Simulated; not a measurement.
# Tb2Ni4Ge4, r2SCAN: a self-consistent calculation at fixed positions

Program: an electronic-structure code (development build), plane waves with its own PAW datasets. The cell is a known structure type with other elements put in, at an estimated volume. It was generated, and needn't be a real material.

## Input

Lengths are in Å, energies in eV and positions fractional. Keys for the starting density, mixing and convergence are left out.

```yaml
crystal:
  lattice:
    - [4.645075, 2.90421, 0.0]
    - [4.645075, -2.90421, 0.0]
    - [-0.063787, -2.90421, -6.101699]
  atoms:
    - { symbol: Tb, position: [0.838, 0.912, 0.75] }
    - { symbol: Tb, position: [0.162, 0.088, 0.25] }
    - { symbol: Ni, position: [0.544, 0.513, 0.801] }
    - { symbol: Ni, position: [0.186, 0.257, 0.699] }
    - { symbol: Ni, position: [0.456, 0.487, 0.199] }
    - { symbol: Ni, position: [0.814, 0.743, 0.301] }
    - { symbol: Ge, position: [0.475, 0.845, 0.978] }
    - { symbol: Ge, position: [0.677, 0.503, 0.522] }
    - { symbol: Ge, position: [0.525, 0.155, 0.022] }
    - { symbol: Ge, position: [0.323, 0.497, 0.478] }
kpoints:
  mp_grid: { grid: [4, 4, 3], shift: [0.5, 0.5, 0.0] }
magnetization:
  spin_polarized: false
scf:
  occupations: { method: fermi_dirac, width: 0.0176 }
  lower_state_search: standard
hamiltonian:
  pseudopotentials: { kind: paw }
  xc: r2scan
basis:
  ecutwfc: 500
```

## Result

- Free energy: -60493.7065 eV per cell, -6049.3707 eV per atom (its zero depends on the PAW datasets)
- Energy extrapolated to zero smearing: -60493.7019 eV per cell
- Valence electrons: 166
- k-points at the start of the run: 24
- Spin: not polarised

Electrons near each atom are the smooth valence density's integral over a sphere (radii in Å: Tb 1.40, Ni 1.38, Ge 1.40). The spheres may overlap, only waves up to 11 Å⁻¹ are summed, and the values aren't ionic charges.

| Atom | Electrons |
|---|---|
| Tb 1 | 16.82 |
| Tb 2 | 16.82 |
| Ni 3 | 18.10 |
| Ni 4 | 18.10 |
| Ni 5 | 18.10 |
| Ni 6 | 18.10 |
| Ge 7 | 14.26 |
| Ge 8 | 14.26 |
| Ge 9 | 14.26 |
| Ge 10 | 14.26 |

Long-wave Fourier components of the smooth valence density, as its integral over the cell times exp(-iG·r), in electrons:

| h k l | d, Å | Re | Im |
|---|---|---|---|
| 0 1 0 | 4.576 | -17.9 | 0.00 |
| 1 0 -1 | 4.576 | -17.9 | 0.00 |
| 0 1 1 | 4.558 | 36.1 | 0.00 |
| 1 0 0 | 4.558 | -36.1 | 0.00 |
| 1 1 -1 | 3.715 | 0.68 | 0.00 |
| 1 1 1 | 3.677 | -1.93 | 0.00 |
| 0 1 -1 | 3.145 | 13.0 | 0.00 |
| 1 0 -2 | 3.145 | -13.0 | 0.00 |
| 0 1 2 | 3.128 | -27.9 | 0.00 |
| 1 0 1 | 3.128 | -27.9 | 0.00 |
| 0 0 2 | 3.051 | -30.0 | 0.00 |
| 1 -1 -1 | 2.904 | -5.21 | 0.00 |
| 1 2 0 | 2.672 | -40.5 | 0.00 |
| 2 1 -1 | 2.672 | 40.5 | 0.00 |

This state isn't known to be the ground state.
